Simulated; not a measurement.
# P2B4Zn4, Hartree-Fock: a self-consistent calculation at fixed positions

Program: an electronic-structure code (development build), plane waves with its own PAW datasets. The cell is a known structure type with other elements put in, at an estimated volume. It was generated, and needn't be a real material.

## Input

Lengths are in Å, energies in eV and positions fractional. Keys for the starting density, mixing and convergence are left out.

```yaml
crystal:
  lattice:
    - [0.0, 4.386635, 2.768707]
    - [0.0, -4.386635, 2.768707]
    - [5.035135, 0.0, -2.768707]
  atoms:
    - { symbol: P, position: [0.0, 0.0, 0.0] }
    - { symbol: P, position: [0.75, 0.25, 0.5] }
    - { symbol: B, position: [0.3245, 0.6755, 0.0] }
    - { symbol: B, position: [0.6755, 0.3245, 0.0] }
    - { symbol: B, position: [0.4255, 0.5745, 0.5] }
    - { symbol: B, position: [0.0745, 0.9255, 0.5] }
    - { symbol: Zn, position: [0.3707, 0.3707, 0.7414] }
    - { symbol: Zn, position: [0.6293, 0.6293, 0.2586] }
    - { symbol: Zn, position: [0.3793, 0.8793, 0.7586] }
    - { symbol: Zn, position: [0.1207, 0.6207, 0.2414] }
kpoints:
  mp_grid: { grid: [3, 3, 2], shift: [0, 0, 0] }
magnetization:
  spin_polarized: false
scf:
  occupations: { method: gaussian, width: 0.2502 }
hamiltonian:
  pseudopotentials: { kind: paw }
  xc: hf
basis:
  ecutwfc: 420
```

## Result

The hybrid ran on the mesh above. Its free energy and density were then corrected to a 4×4×4 mesh, by adding the change that a PBE run showed between the two meshes.

- Free energy: -15186.6428 eV per cell, -1518.6643 eV per atom (its zero depends on the PAW datasets)
- Valence electrons: 70
- k-points at the start of the run: 8
- Spin: not polarised

Electrons near each atom are the smooth valence density's integral over a sphere (radii in Å: P 1.39, B 1.15, Zn 1.40). The spheres may overlap, only waves up to 11 Å⁻¹ are summed, and the values aren't ionic charges.

| Atom | Electrons |
|---|---|
| P 1 | 4.00 |
| P 2 | 4.00 |
| B 3 | 2.81 |
| B 4 | 2.81 |
| B 5 | 2.81 |
| B 6 | 2.81 |
| Zn 7 | 12.33 |
| Zn 8 | 12.33 |
| Zn 9 | 12.33 |
| Zn 10 | 12.33 |

Long-wave Fourier components of the smooth valence density, as its integral over the cell times exp(-iG·r), in electrons:

| h k l | d, Å | Re | Im |
|---|---|---|---|
| 0 1 0 | 4.246 | -12.5 | 12.5 |
| 0 1 -1 | 4.246 | -12.5 | -12.5 |
| 1 0 0 | 4.246 | -12.5 | -12.5 |
| 1 0 -1 | 4.246 | -12.5 | 12.5 |
| 1 -1 1 | 3.308 | -1.43 | 0.00 |
| 1 -1 -1 | 3.308 | -1.43 | 0.00 |
| 0 1 1 | 2.728 | 12.7 | 12.7 |
| 0 1 -2 | 2.728 | 12.6 | -12.6 |
| 1 0 1 | 2.728 | 12.7 | -12.7 |
| 1 0 -2 | 2.728 | 12.6 | 12.6 |
| 0 0 2 | 2.518 | -24.8 | 0.00 |
| 1 -2 0 | 2.505 | -7.72 | 7.72 |
| 1 -2 1 | 2.505 | -7.74 | -7.74 |
| 2 -1 0 | 2.505 | -7.72 | 7.72 |

This state isn't known to be the ground state.
